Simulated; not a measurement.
# LuBi2O3FBr, PBE: a self-consistent calculation at fixed positions

Program: an electronic-structure code (development build), plane waves with its own PAW datasets. The cell is a crystal's, with a point defect. It was generated, and needn't be a real material.

## Input

Lengths are in Å, energies in eV and positions fractional. Keys for the starting density, mixing and convergence are left out.

```yaml
crystal:
  lattice:
    - [3.955263, 0.011893, 0.016453]
    - [0.011893, 4.063876, -0.032571]
    - [0.039067, -0.07734, 9.135272]
  atoms:
    - { symbol: Lu, position: [0.034125, 0.01199, 0.028568] }
    - { symbol: Bi, position: [0.505382, 0.502564, 0.75127] }
    - { symbol: Bi, position: [0.571541, 0.52037, 0.262497] }
    - { symbol: O, position: [0.463761, 0.035579, 0.861351] }
    - { symbol: O, position: [0.059768, 0.542749, 0.844018] }
    - { symbol: F, position: [0.561539, 0.98754, 0.17108] }
    - { symbol: O, position: [0.978035, 0.484373, 0.165077] }
    - { symbol: Br, position: [0.980022, 0.021133, 0.497252] }
kpoints:
  mp_grid: { grid: [5, 5, 2], shift: [0.5, 0.5, 0.0] }
magnetization:
  spin_polarized: false
scf:
  occupations: { method: fermi_dirac }
  lower_state_search: "off"
hamiltonian:
  pseudopotentials: { kind: paw }
  xc: pbe
basis:
  ecutwfc: 420
```

## Result

- Free energy: -44820.8403 eV per cell, -5602.6050 eV per atom (its zero depends on the PAW datasets)
- Energy extrapolated to zero smearing: -44820.8012 eV per cell
- Valence electrons: 87
- k-points at the start of the run: 26
- Spin: not polarised

Electrons near each atom are the smooth valence density's integral over a sphere (radii in Å: Lu 1.40, Bi 1.40, O 0.95, F 0.96, Br 1.40). The spheres may overlap, only waves up to 11 Å⁻¹ are summed, and the values aren't ionic charges.

| Atom | Electrons |
|---|---|
| Lu 1 | 22.75 |
| Bi 2 | 12.90 |
| Bi 3 | 13.26 |
| O 4 | 5.66 |
| O 5 | 5.73 |
| F 6 | 6.81 |
| O 7 | 5.86 |
| Br 8 | 6.04 |

Long-wave Fourier components of the smooth valence density, as its integral over the cell times exp(-iG·r), in electrons:

| h k l | d, Å | Re | Im |
|---|---|---|---|
| 0 0 1 | 9.134 | 29.0 | -5.90 |
| 0 0 2 | 4.567 | -6.31 | -4.75 |
| 0 1 0 | 4.063 | 4.68 | -0.42 |
| 1 0 0 | 3.955 | 3.71 | 0.93 |
| 0 1 -1 | 3.736 | 15.7 | 3.57 |
| 0 1 1 | 3.690 | 16.6 | -5.59 |
| 1 0 1 | 3.641 | 22.2 | -8.69 |
| 1 0 -1 | 3.618 | 6.48 | -1.61 |
| 0 1 -2 | 3.061 | 36.0 | 4.45 |
| 0 0 3 | 3.045 | -4.80 | -5.87 |
| 0 1 2 | 3.011 | 33.9 | -10.5 |
| 1 0 2 | 3.002 | 36.2 | -14.4 |
| 1 0 -2 | 2.977 | 29.8 | -0.17 |
| 1 1 0 | 2.843 | 15.0 | -5.98 |

This state isn't known to be the ground state.
